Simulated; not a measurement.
# Fe2O4, LDA +U: a self-consistent calculation at fixed positions

Program: an electronic-structure code (development build), plane waves with its own PAW datasets. The cell is a known structure type with other elements put in, at an estimated volume. It was generated, and needn't be a real material.

## Input

Lengths are in Å, energies in eV and positions fractional. Keys for the starting density, mixing and convergence are left out.

```yaml
crystal:
  lattice:
    - [4.61924583, 0.0, 0.0]
    - [0.0, 4.61924583, 0.0]
    - [0.0, 0.0, 3.03646899]
  atoms:
    - { symbol: Fe, position: [0.0, 0.0, 0.0], spin: 4.0 }
    - { symbol: Fe, position: [0.5, 0.5, 0.5], spin: 4.0 }
    - { symbol: O, position: [0.304, 0.304, 0.0] }
    - { symbol: O, position: [0.696, 0.696, 0.0] }
    - { symbol: O, position: [0.804, 0.196, 0.5] }
    - { symbol: O, position: [0.196, 0.804, 0.5] }
kpoints:
  mp_grid: { grid: [4, 4, 6], shift: [0.0, 0.0, 0.0] }
magnetization:
  spin_polarized: true
scf:
  occupations: { method: fermi_dirac }
hamiltonian:
  pseudopotentials: { kind: paw }
  xc: lda
  hubbard:
    projectors: all-electron-ortho-atomic
    sites: [{ species: Fe, l: d, u_eff: 3.84 }]
basis:
  ecutwfc: 420
```

## Result

- Free energy: -11051.8185 eV per cell, -1841.9697 eV per atom (its zero depends on the PAW datasets)
- Energy extrapolated to zero smearing: -11051.7908 eV per cell
- Valence electrons: 56
- k-points at the start of the run: 24
- Spin: collinear
- Total spin moment of the cell: about 8.1 μB

Electrons near each atom are the smooth valence density's integral over a sphere (radii in Å: Fe 1.40, O 0.95). The spheres may overlap, only waves up to 11 Å⁻¹ are summed, and the values aren't ionic charges. The spin moments are the program's own, from other spheres that don't overlap.

| Atom | Electrons | Spin moment, μB |
|---|---|---|
| Fe 1 | 15.95 | 3.51 |
| Fe 2 | 15.95 | 3.51 |
| O 3 | 5.57 | 0.09 |
| O 4 | 5.57 | 0.09 |
| O 5 | 5.57 | 0.09 |
| O 6 | 5.57 | 0.09 |

Long-wave Fourier components of the smooth valence density, as its integral over the cell times exp(-iG·r), in electrons:

| h k l | d, Å | Re | Im |
|---|---|---|---|
| 1 1 0 | 3.266 | 25.1 | 0.00 |
| 1 -1 0 | 3.266 | 25.1 | 0.00 |
| 0 1 1 | 2.537 | 14.9 | 0.00 |
| 0 1 -1 | 2.537 | 14.9 | 0.00 |
| 1 0 1 | 2.537 | 14.9 | 0.00 |
| 1 0 -1 | 2.537 | 14.9 | 0.00 |
| 0 2 0 | 2.310 | 7.85 | 0.00 |
| 2 0 0 | 2.310 | 7.85 | 0.00 |
| 1 1 1 | 2.224 | -12.1 | 0.00 |
| 1 1 -1 | 2.224 | -12.1 | 0.00 |
| 1 -1 1 | 2.224 | 12.1 | 0.00 |
| 1 -1 -1 | 2.224 | 12.1 | 0.00 |
| 1 2 0 | 2.066 | 7.35 | 0.00 |
| 1 -2 0 | 2.066 | -7.35 | 0.00 |

This state isn't known to be the ground state.
